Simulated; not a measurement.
# Y4Se12Ag4Ba4, r2SCAN: a self-consistent calculation at fixed positions

Program: an electronic-structure code (development build), plane waves with its own PAW datasets. The cell is disordered. It was generated, and needn't be a real material.

## Input

Lengths are in Å, energies in eV and positions fractional. Keys for the starting density, mixing and convergence are left out.

```yaml
crystal:
  lattice:
    - [8.970499, 1.573973, 2.456199]
    - [-1.250041, 9.063518, 1.161398]
    - [0.213233, -4.053961, 8.089307]
  atoms:
    - { symbol: "Y", position: [0.583851, 0.281044, 0.393222] }
    - { symbol: "Y", position: [0.85357, 0.872866, 0.207213] }
    - { symbol: "Y", position: [0.153062, 0.795225, 0.435205] }
    - { symbol: "Y", position: [0.496529, 0.926305, 0.440616] }
    - { symbol: Se, position: [0.726238, 0.467637, 0.783075] }
    - { symbol: Se, position: [0.212922, 0.139773, 0.655467] }
    - { symbol: Se, position: [0.498982, 0.01174, 0.805904] }
    - { symbol: Se, position: [0.623194, 0.027942, 0.05556] }
    - { symbol: Se, position: [0.947382, 0.56094, 0.920204] }
    - { symbol: Se, position: [0.529894, 0.271515, 0.740842] }
    - { symbol: Se, position: [0.915035, 0.073383, 0.992913] }
    - { symbol: Se, position: [0.925748, 0.204704, 0.770994] }
    - { symbol: Ag, position: [0.328635, 0.106704, 0.22415] }
    - { symbol: Ag, position: [0.516834, 0.36515, 0.075893] }
    - { symbol: Ag, position: [0.169296, 0.89702, 0.001683] }
    - { symbol: Ag, position: [0.391412, 0.701731, 0.079953] }
    - { symbol: Se, position: [0.799161, 0.369719, 0.142074] }
    - { symbol: Se, position: [0.908217, 0.601091, 0.331459] }
    - { symbol: Se, position: [0.563197, 0.641003, 0.541362] }
    - { symbol: Se, position: [0.76097, 0.057107, 0.574992] }
    - { symbol: Ba, position: [0.822136, 0.781345, 0.721176] }
    - { symbol: Ba, position: [0.001725, 0.331269, 0.471573] }
    - { symbol: Ba, position: [0.161807, 0.327576, 0.042715] }
    - { symbol: Ba, position: [0.281607, 0.529677, 0.724534] }
kpoints:
  mp_grid: { grid: [2, 2, 2], shift: [0.5, 0.5, 0.5] }
magnetization:
  spin_polarized: false
scf:
  occupations: { method: gaussian, width: 0.0509 }
  lower_state_search: "off"
hamiltonian:
  pseudopotentials: { kind: paw }
  xc: r2scan
basis:
  ecutwfc: 500
```

## Result

- Free energy: -135462.1901 eV per cell, -5644.2579 eV per atom (its zero depends on the PAW datasets)
- Energy extrapolated to zero smearing: -135462.1794 eV per cell
- Valence electrons: 352
- k-points at the start of the run: 4
- Spin: not polarised

Electrons near each atom are the smooth valence density's integral over a sphere (radii in Å: Y 1.40, Se 1.40, Ag 1.40, Ba 1.40). The spheres may overlap, only waves up to 11 Å⁻¹ are summed, and the values aren't ionic charges.

| Atom | Electrons |
|---|---|
| Y 1 | 8.67 |
| Y 2 | 8.68 |
| Y 3 | 8.63 |
| Y 4 | 8.71 |
| Se 5 | 14.91 |
| Se 6 | 14.96 |
| Se 7 | 14.91 |
| Se 8 | 14.94 |
| Se 9 | 15.00 |
| Se 10 | 15.01 |
| Se 11 | 15.01 |
| Se 12 | 14.93 |
| Ag 13 | 17.94 |
| Ag 14 | 17.87 |
| Ag 15 | 17.92 |
| Ag 16 | 17.90 |
| Se 17 | 14.93 |
| Se 18 | 15.03 |
| Se 19 | 14.96 |
| Se 20 | 14.99 |
| Ba 21 | 7.38 |
| Ba 22 | 7.35 |
| Ba 23 | 7.32 |
| Ba 24 | 7.36 |

Long-wave Fourier components of the smooth valence density, as its integral over the cell times exp(-iG·r), in electrons:

| h k l | d, Å | Re | Im |
|---|---|---|---|
| 1 0 0 | 9.190 | -17.7 | 32.4 |
| 0 1 0 | 8.621 | 21.3 | -35.2 |
| 0 0 1 | 8.341 | 44.2 | 15.7 |
| 0 1 -1 | 7.432 | -18.4 | -11.6 |
| 1 0 1 | 6.968 | -8.67 | -5.71 |
| 1 1 0 | 6.769 | 7.98 | -13.2 |
| 1 -1 1 | 5.998 | -36.8 | -2.59 |
| 1 -1 0 | 5.896 | -25.7 | -34.3 |
| 1 0 -1 | 5.604 | 20.7 | -8.65 |
| 1 1 -1 | 5.582 | 21.5 | -1.00 |
| 0 1 1 | 5.160 | 26.1 | -6.79 |
| 1 1 1 | 4.981 | 30.8 | 8.90 |
| 2 0 0 | 4.595 | 19.6 | 22.6 |
| 0 2 -1 | 4.529 | 2.19 | 17.4 |

This state isn't known to be the ground state.
